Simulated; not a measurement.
# Se3SbY4I4, PBEsol: a self-consistent calculation at fixed positions

Program: an electronic-structure code (development build), plane waves with its own PAW datasets. The cell is a crystal's, with a point defect. It was generated, and needn't be a real material.

## Input

Lengths are in Å, energies in eV and positions fractional. Keys for the starting density, mixing and convergence are left out.

```yaml
crystal:
  lattice:
    - [11.576873, -0.04649, -0.148107]
    - [-0.029615, 7.275875, 0.005331]
    - [-0.060964, 0.003445, 4.721975]
  atoms:
    - { symbol: Se, position: [0.41132, 0.220103, 0.233971] }
    - { symbol: Se, position: [0.575785, 0.767412, 0.71368] }
    - { symbol: Sb, position: [0.919887, 0.263555, 0.248] }
    - { symbol: Se, position: [0.087641, 0.751637, 0.704739] }
    - { symbol: "Y", position: [0.156804, 0.073999, 0.250301] }
    - { symbol: "Y", position: [0.840245, 0.976089, 0.773009] }
    - { symbol: "Y", position: [0.667421, 0.464582, 0.221852] }
    - { symbol: "Y", position: [0.337544, 0.534463, 0.742138] }
    - { symbol: I, position: [0.474862, 0.09299, 0.760338] }
    - { symbol: I, position: [0.532735, 0.91277, 0.247181] }
    - { symbol: I, position: [0.960515, 0.384979, 0.75216] }
    - { symbol: I, position: [0.037616, 0.584801, 0.28222] }
kpoints:
  mp_grid: { grid: [2, 3, 4], shift: [0.5, 0.5, 0.0] }
magnetization:
  spin_polarized: false
scf:
  occupations: { method: fermi_dirac }
  lower_state_search: "off"
hamiltonian:
  pseudopotentials: { kind: paw }
  xc: pbesol
basis:
  ecutwfc: 420
```

## Result

- Free energy: -67581.6774 eV per cell, -5631.8065 eV per atom (its zero depends on the PAW datasets)
- Energy extrapolated to zero smearing: -67581.4625 eV per cell
- Valence electrons: 175
- k-points at the start of the run: 12
- Spin: not polarised

Electrons near each atom are the smooth valence density's integral over a sphere (radii in Å: Se 1.40, Sb 1.40, Y 1.40, I 1.40). The spheres may overlap, only waves up to 11 Å⁻¹ are summed, and the values aren't ionic charges.

| Atom | Electrons |
|---|---|
| Se 1 | 15.15 |
| Se 2 | 15.17 |
| Sb 3 | 13.51 |
| Se 4 | 15.12 |
| Y 5 | 8.68 |
| Y 6 | 8.68 |
| Y 7 | 8.63 |
| Y 8 | 8.62 |
| I 9 | 15.31 |
| I 10 | 15.32 |
| I 11 | 15.40 |
| I 12 | 15.33 |

Long-wave Fourier components of the smooth valence density, as its integral over the cell times exp(-iG·r), in electrons:

| h k l | d, Å | Re | Im |
|---|---|---|---|
| 1 0 0 | 11.574 | -0.80 | -1.07 |
| 0 1 0 | 7.276 | 3.96 | -4.11 |
| 1 -1 0 | 6.182 | -34.1 | 3.12 |
| 1 1 0 | 6.137 | -34.3 | -2.66 |
| 2 0 0 | 5.787 | 65.1 | -1.61 |
| 0 0 1 | 4.721 | -4.67 | 1.06 |
| 2 -1 0 | 4.547 | -44.7 | -0.65 |
| 2 1 0 | 4.511 | 54.0 | 0.24 |
| 1 0 -1 | 4.411 | -2.95 | 2.68 |
| 1 0 1 | 4.332 | -6.60 | 2.98 |
| 0 1 1 | 3.963 | -24.0 | -8.17 |
| 0 1 -1 | 3.958 | 29.7 | -10.9 |
| 3 0 0 | 3.858 | -3.29 | -1.10 |
| 1 -1 -1 | 3.779 | 19.8 | 0.15 |

This state isn't known to be the ground state.
